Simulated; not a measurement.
# Cd2Ir4O8, r2SCAN: a self-consistent calculation at fixed positions

Program: an electronic-structure code (development build), plane waves with its own PAW datasets. The cell is a known structure type with other elements put in, then strained and with its atoms displaced. It was generated, and needn't be a real material.

## Input

Lengths are in Å, energies in eV and positions fractional. Keys for the starting density, mixing and convergence are left out.

```yaml
crystal:
  lattice:
    - [-0.073381, 4.518475, 4.395162]
    - [4.394903, -0.036217, 4.357998]
    - [4.339455, 4.425862, 0.019232]
  atoms:
    - { symbol: Cd, position: [0.015358, 0.009869, 0.967153] }
    - { symbol: Cd, position: [0.233405, 0.263008, 0.237419] }
    - { symbol: Ir, position: [0.656157, 0.605249, 0.597908] }
    - { symbol: Ir, position: [0.152286, 0.616541, 0.60166] }
    - { symbol: Ir, position: [0.627275, 0.628125, 0.135967] }
    - { symbol: Ir, position: [0.616108, 0.109691, 0.624721] }
    - { symbol: O, position: [0.340879, 0.418297, 0.403603] }
    - { symbol: O, position: [0.440152, 0.840059, 0.864119] }
    - { symbol: O, position: [0.373555, 0.43014, 0.808296] }
    - { symbol: O, position: [0.856913, 0.448127, 0.831422] }
    - { symbol: O, position: [0.832535, 0.364018, 0.373129] }
    - { symbol: O, position: [0.889404, 0.853273, 0.852793] }
    - { symbol: O, position: [0.395596, 0.820948, 0.381304] }
    - { symbol: O, position: [0.824161, 0.872481, 0.42302] }
kpoints:
  mp_grid: { grid: [4, 4, 4], shift: [0.5, 0.0, 0.5] }
magnetization:
  spin_polarized: false
scf:
  occupations: { method: fermi_dirac }
  lower_state_search: "off"
hamiltonian:
  pseudopotentials: { kind: paw }
  xc: r2scan
basis:
  ecutwfc: 500
```

## Result

- Free energy: -68866.1639 eV per cell, -4919.0117 eV per atom (its zero depends on the PAW datasets)
- Energy extrapolated to zero smearing: -68866.1367 eV per cell
- Valence electrons: 156
- k-points at the start of the run: 32
- Spin: not polarised

Electrons near each atom are the smooth valence density's integral over a sphere (radii in Å: Cd 1.40, Ir 1.40, O 0.95). The spheres may overlap, only waves up to 11 Å⁻¹ are summed, and the values aren't ionic charges.

| Atom | Electrons |
|---|---|
| Cd 1 | 18.82 |
| Cd 2 | 18.79 |
| Ir 3 | 16.41 |
| Ir 4 | 16.95 |
| Ir 5 | 16.33 |
| Ir 6 | 16.25 |
| O 7 | 5.88 |
| O 8 | 5.74 |
| O 9 | 5.79 |
| O 10 | 5.75 |
| O 11 | 5.79 |
| O 12 | 5.70 |
| O 13 | 5.82 |
| O 14 | 5.79 |

Long-wave Fourier components of the smooth valence density, as its integral over the cell times exp(-iG·r), in electrons:

| h k l | d, Å | Re | Im |
|---|---|---|---|
| 1 0 0 | 5.180 | -4.36 | 4.38 |
| 0 1 0 | 5.123 | -10.5 | 7.80 |
| 1 1 1 | 5.069 | -8.57 | -6.14 |
| 0 0 1 | 5.040 | -10.6 | 7.12 |
| 1 0 1 | 4.489 | 2.44 | -0.72 |
| 0 1 1 | 4.402 | 4.47 | 2.69 |
| 1 1 0 | 4.367 | -1.84 | -2.90 |
| 1 -1 0 | 3.189 | 28.4 | 7.10 |
| 2 1 1 | 3.150 | 28.4 | 7.33 |
| 0 1 -1 | 3.110 | 29.5 | -5.12 |
| 1 0 -1 | 3.106 | 27.9 | -4.55 |
| 1 1 2 | 3.099 | 27.8 | 10.5 |
| 1 2 1 | 3.094 | 29.1 | -2.98 |
| 2 0 1 | 2.728 | 25.2 | 24.7 |

This state isn't known to be the ground state.
